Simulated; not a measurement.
# NiN2B2S2, r2SCAN: a self-consistent calculation at fixed positions

Program: an electronic-structure code (development build), plane waves with its own PAW datasets. The cell is a known structure type with other elements put in, at an estimated volume. It was generated, and needn't be a real material.

## Input

Lengths are in Å, energies in eV and positions fractional. Keys for the starting density, mixing and convergence are left out.

```yaml
crystal:
  lattice:
    - [0.0, 3.86679096, 0.0]
    - [5.39671554, -1.93339548, 0.0]
    - [1.63903411, 0.0, -5.97165483]
  atoms:
    - { symbol: Ni, position: [0.0, 0.0, 0.0], spin: 3.0 }
    - { symbol: "N", position: [0.8555, 0.711, 0.8277] }
    - { symbol: "N", position: [0.1445, 0.289, 0.1723] }
    - { symbol: B, position: [0.7535, 0.507, 0.7722] }
    - { symbol: B, position: [0.2465, 0.493, 0.2278] }
    - { symbol: S, position: [0.6257, 0.2514, 0.7279] }
    - { symbol: S, position: [0.3743, 0.7486, 0.2721] }
kpoints:
  mp_grid: { grid: [5, 4, 3], shift: [0.5, 0.5, 0.0] }
magnetization:
  spin_polarized: true
scf:
  occupations: { method: fermi_dirac }
hamiltonian:
  pseudopotentials: { kind: paw }
  xc: r2scan
basis:
  ecutwfc: 500
```

## Result

- Free energy: -8734.2820 eV per cell, -1247.7546 eV per atom (its zero depends on the PAW datasets)
- Valence electrons: 46
- Spin: collinear
- Total spin moment of the cell: about 4.0 μB

Electrons near each atom are the smooth valence density's integral over a sphere (radii in Å: Ni 1.38, N 1.02, B 1.15, S 1.32). The spheres may overlap, only waves up to 11 Å⁻¹ are summed, and the values aren't ionic charges. The spin moments are the program's own, from other spheres that don't overlap.

| Atom | Electrons | Spin moment, μB |
|---|---|---|
| Ni 1 | 17.02 | 1.61 |
| N 2 | 5.01 | 0.35 |
| N 3 | 5.01 | 0.35 |
| B 4 | 4.66 | -0.01 |
| B 5 | 4.66 | -0.01 |
| S 6 | 5.78 | 0.09 |
| S 7 | 5.78 | 0.09 |

Long-wave Fourier components of the smooth valence density, as its integral over the cell times exp(-iG·r), in electrons:

| h k l | d, Å | Re | Im |
|---|---|---|---|
| 0 0 1 | 5.972 | 20.1 | 0.00 |
| 0 1 0 | 5.204 | 9.30 | 0.00 |
| 0 1 1 | 4.568 | 14.7 | 0.00 |
| 1 0 0 | 3.625 | 14.5 | 0.00 |
| 1 -1 0 | 3.625 | 14.5 | 0.00 |
| 0 1 -1 | 3.492 | 13.2 | 0.00 |
| 1 0 1 | 3.234 | 4.45 | 0.00 |
| 1 -1 -1 | 3.234 | 4.45 | 0.00 |
| 0 0 2 | 2.986 | 1.96 | 0.00 |
| 1 0 -1 | 2.979 | 26.8 | 0.00 |
| 1 -1 1 | 2.979 | 26.8 | 0.00 |
| 0 1 2 | 2.949 | 10.1 | 0.00 |
| 0 2 1 | 2.657 | 13.3 | 0.00 |
| 0 2 0 | 2.602 | 5.30 | 0.00 |

A later search on this cell and these settings reached a state 1.2 meV per atom lower, so the state above isn't the ground state.
